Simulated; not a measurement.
# ZnCo3N, a composed functional: a self-consistent calculation at fixed positions

Program: an electronic-structure code (development build), plane waves with its own PAW datasets. The cell is a known structure type with other elements put in, at an estimated volume. It was generated, and needn't be a real material.

## Input

Lengths are in Å, energies in eV and positions fractional. Keys for the starting density, mixing and convergence are left out.

```yaml
crystal:
  lattice:
    - [3.598865, 0.0, 0.0]
    - [0.0, 3.598865, 0.0]
    - [0.0, 0.0, 3.598865]
  atoms:
    - { symbol: Zn, position: [0.0, 0.0, 0.0] }
    - { symbol: Co, position: [0.0, 0.5, 0.5], spin: 3.0 }
    - { symbol: Co, position: [0.5, 0.0, 0.5], spin: 3.0 }
    - { symbol: Co, position: [0.5, 0.5, 0.0], spin: 3.0 }
    - { symbol: "N", position: [0.5, 0.5, 0.5] }
kpoints:
  mp_grid: { grid: [5, 5, 5], shift: [0, 0, 0] }
magnetization:
  spin_polarized: true
scf:
  occupations: { method: fermi_dirac }
hamiltonian:
  pseudopotentials: { kind: paw }
  xc: { exchange: pbe, correlation: pbe, exx: { coeff: 0.415 } }
basis:
  ecutwfc: 420
```

## Result

- Free energy: -19073.2510 eV per cell, -3814.6502 eV per atom (its zero depends on the PAW datasets)
- Energy extrapolated to zero smearing: -19073.2501 eV per cell
- Valence electrons: 68
- k-points at the start of the run: 10
- Spin: collinear
- Total spin moment of the cell: about 4.2 μB

Electrons near each atom are the smooth valence density's integral over a sphere (radii in Å: Zn 1.40, Co 1.39, N 1.02). The spheres may overlap, only waves up to 11 Å⁻¹ are summed, and the values aren't ionic charges. The spin moments are the program's own, from other spheres that don't overlap.

| Atom | Electrons | Spin moment, μB |
|---|---|---|
| Zn 1 | 11.71 | -0.11 |
| Co 2 | 17.93 | 1.37 |
| Co 3 | 17.89 | 1.47 |
| Co 4 | 17.93 | 1.37 |
| N 5 | 5.65 | 0.12 |

Long-wave Fourier components of the smooth valence density, as its integral over the cell times exp(-iG·r), in electrons:

| h k l | d, Å | Re | Im |
|---|---|---|---|
| 0 0 1 | 3.599 | -8.14 | 0.00 |
| 0 1 0 | 3.599 | -8.17 | 0.00 |
| 1 0 0 | 3.599 | -8.14 | 0.00 |
| 0 1 1 | 2.545 | -0.98 | 0.00 |
| 0 1 -1 | 2.545 | -1.04 | 0.00 |
| 1 0 1 | 2.545 | -1.08 | 0.00 |
| 1 0 -1 | 2.545 | -0.98 | 0.00 |
| 1 1 0 | 2.545 | -0.98 | 0.00 |
| 1 -1 0 | 2.545 | -1.04 | 0.00 |
| 1 1 1 | 2.078 | 34.1 | 0.00 |
| 1 1 -1 | 2.078 | 34.1 | 0.00 |
| 1 -1 1 | 2.078 | 34.3 | 0.00 |
| 1 -1 -1 | 2.078 | 34.0 | 0.00 |
| 0 0 2 | 1.799 | 33.7 | 0.00 |

This state isn't known to be the ground state.
